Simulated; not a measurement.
# VF3K, HSE06: a self-consistent calculation at fixed positions

Program: an electronic-structure code (development build), plane waves with its own PAW datasets. The cell is strained, with displaced atoms. It was generated, and needn't be a real material.

## Input

Lengths are in Å, energies in eV and positions fractional. Keys for the starting density, mixing and convergence are left out.

```yaml
crystal:
  lattice:
    - [4.139021, 0.008358, 3.5e-05]
    - [0.008358, 4.191437, 0.062403]
    - [3.5e-05, 0.062403, 4.206009]
  atoms:
    - { symbol: V, position: [0.513392, 0.497213, 0.497685], spin: 2.0 }
    - { symbol: F, position: [0.547539, 0.516214, 0.00484] }
    - { symbol: F, position: [0.030861, 0.499012, 0.511477] }
    - { symbol: F, position: [0.522295, 0.967498, 0.515638] }
    - { symbol: K, position: [0.00896, 0.008177, 0.98253] }
kpoints:
  mp_grid: { grid: [3, 3, 3], shift: [0, 0, 0] }
magnetization:
  spin_polarized: true
scf:
  occupations: { method: gaussian, width: 0.0666 }
hamiltonian:
  pseudopotentials: { kind: paw }
  xc: hse06
basis:
  ecutwfc: 420
```

## Result

The hybrid ran on the mesh above. Its free energy and density were then corrected to a 4×4×4 mesh, by adding the change that a PBE run showed between the two meshes.

- Free energy: -6880.8233 eV per cell, -1376.1647 eV per atom (its zero depends on the PAW datasets)
- Valence electrons: 43
- k-points at the start of the run: 14
- Spin: collinear
- Total spin moment of the cell: about 3.0 μB

Electrons near each atom are the smooth valence density's integral over a sphere (radii in Å: V 1.40, F 0.96, K 1.40). The spheres may overlap, only waves up to 11 Å⁻¹ are summed, and the values aren't ionic charges. The spin moments are the program's own, from other spheres that don't overlap.

| Atom | Electrons | Spin moment, μB |
|---|---|---|
| V 1 | 12.28 | 2.19 |
| F 2 | 6.77 | 0.02 |
| F 3 | 6.78 | 0.03 |
| F 4 | 6.78 | 0.03 |
| K 5 | 7.82 | 0.00 |

Long-wave Fourier components of the smooth valence density, as its integral over the cell times exp(-iG·r), in electrons:

| h k l | d, Å | Re | Im |
|---|---|---|---|
| 0 0 1 | 4.205 | -9.90 | 1.44 |
| 0 1 0 | 4.190 | -10.0 | 1.39 |
| 1 0 0 | 4.139 | -9.62 | 2.00 |
| 0 1 1 | 3.013 | 7.97 | 0.35 |
| 1 1 0 | 2.950 | 7.39 | -2.56 |
| 1 0 -1 | 2.950 | 7.89 | 0.27 |
| 1 0 1 | 2.950 | 8.07 | 1.64 |
| 1 -1 0 | 2.939 | 8.02 | 1.02 |
| 0 1 -1 | 2.925 | 7.87 | -1.59 |
| 1 1 1 | 2.439 | 10.8 | -3.07 |
| 1 -1 -1 | 2.433 | 11.1 | -2.23 |
| 1 1 -1 | 2.392 | 10.7 | -1.78 |
| 1 -1 1 | 2.385 | 10.4 | -3.39 |
| 0 0 2 | 2.102 | 21.9 | -0.81 |

This state isn't known to be the ground state. A hybrid can settle in a wrong state on a partly filled d or f shell, so these values are doubtful.
